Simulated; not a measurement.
# Sc10Os2, r2SCAN: a self-consistent calculation at fixed positions

Program: an electronic-structure code (development build), plane waves with its own PAW datasets. The cell is a stack of two films. It was generated, and needn't be a real material.

## Input

Lengths are in Å, energies in eV and positions fractional. Keys for the starting density, mixing and convergence are left out.

```yaml
crystal:
  lattice:
    - [3.141064, -0.022555, 0.024343]
    - [0.022555, -3.270488, -0.100924]
    - [0.194431, 0.80608, 26.043999]
  atoms:
    - { symbol: Sc, position: [0.919478, 0.544715, 0.04763] }
    - { symbol: Sc, position: [0.438704, 0.140739, 0.140546] }
    - { symbol: Sc, position: [0.902862, 0.626181, 0.2241] }
    - { symbol: Sc, position: [0.496374, 0.104191, 0.318233] }
    - { symbol: Sc, position: [0.948272, 0.561645, 0.402428] }
    - { symbol: Sc, position: [0.445044, 0.126232, 0.503295] }
    - { symbol: Sc, position: [0.954687, 0.676006, 0.593697] }
    - { symbol: Sc, position: [0.418361, 0.189219, 0.686929] }
    - { symbol: Sc, position: [0.202844, 0.390928, 0.848209] }
    - { symbol: Sc, position: [0.254762, 0.356962, 0.958449] }
    - { symbol: Os, position: [0.744193, 0.859769, 0.790466] }
    - { symbol: Os, position: [0.769992, 0.923897, 0.913922] }
kpoints:
  mp_grid: { grid: [6, 6, 1], shift: [0.5, 0.0, 0.0] }
magnetization:
  spin_polarized: false
scf:
  occupations: { method: fermi_dirac, width: 0.0177 }
  lower_state_search: "off"
hamiltonian:
  pseudopotentials: { kind: paw }
  xc: r2scan
basis:
  ecutwfc: 500
```

## Result

- Free energy: -44198.1364 eV per cell, -3683.1780 eV per atom (its zero depends on the PAW datasets)
- Energy extrapolated to zero smearing: -44198.1262 eV per cell
- Valence electrons: 142
- k-points at the start of the run: 18
- Spin: not polarised

Electrons near each atom are the smooth valence density's integral over a sphere (radii in Å: Sc 1.40, Os 1.40). The spheres may overlap, only waves up to 11 Å⁻¹ are summed, and the values aren't ionic charges.

| Atom | Electrons |
|---|---|
| Sc 1 | 9.52 |
| Sc 2 | 9.51 |
| Sc 3 | 9.51 |
| Sc 4 | 9.51 |
| Sc 5 | 9.47 |
| Sc 6 | 9.41 |
| Sc 7 | 9.46 |
| Sc 8 | 9.33 |
| Sc 9 | 9.96 |
| Sc 10 | 10.34 |
| Os 11 | 14.66 |
| Os 12 | 15.15 |

Long-wave Fourier components of the smooth valence density, as its integral over the cell times exp(-iG·r), in electrons:

| h k l | d, Å | Re | Im |
|---|---|---|---|
| 0 0 1 | 26.004 | 15.9 | 13.0 |
| 0 0 2 | 13.002 | -0.06 | 17.0 |
| 0 0 3 | 8.668 | -7.37 | 10.2 |
| 0 0 4 | 6.501 | -7.05 | 1.13 |
| 0 0 5 | 5.201 | 1.23 | 6.12 |
| 0 0 6 | 4.334 | -1.25 | 3.61 |
| 0 0 7 | 3.715 | -14.3 | 4.56 |
| 0 1 0 | 3.265 | 2.10 | -2.53 |
| 0 1 -1 | 3.265 | 0.92 | -8.74 |
| 0 0 8 | 3.251 | -13.8 | -7.48 |
| 0 1 1 | 3.216 | -5.65 | 7.05 |
| 0 1 -2 | 3.215 | -6.75 | -7.91 |
| 1 0 0 | 3.140 | 1.72 | 8.89 |
| 1 0 1 | 3.124 | 3.45 | 2.86 |

This state isn't known to be the ground state.
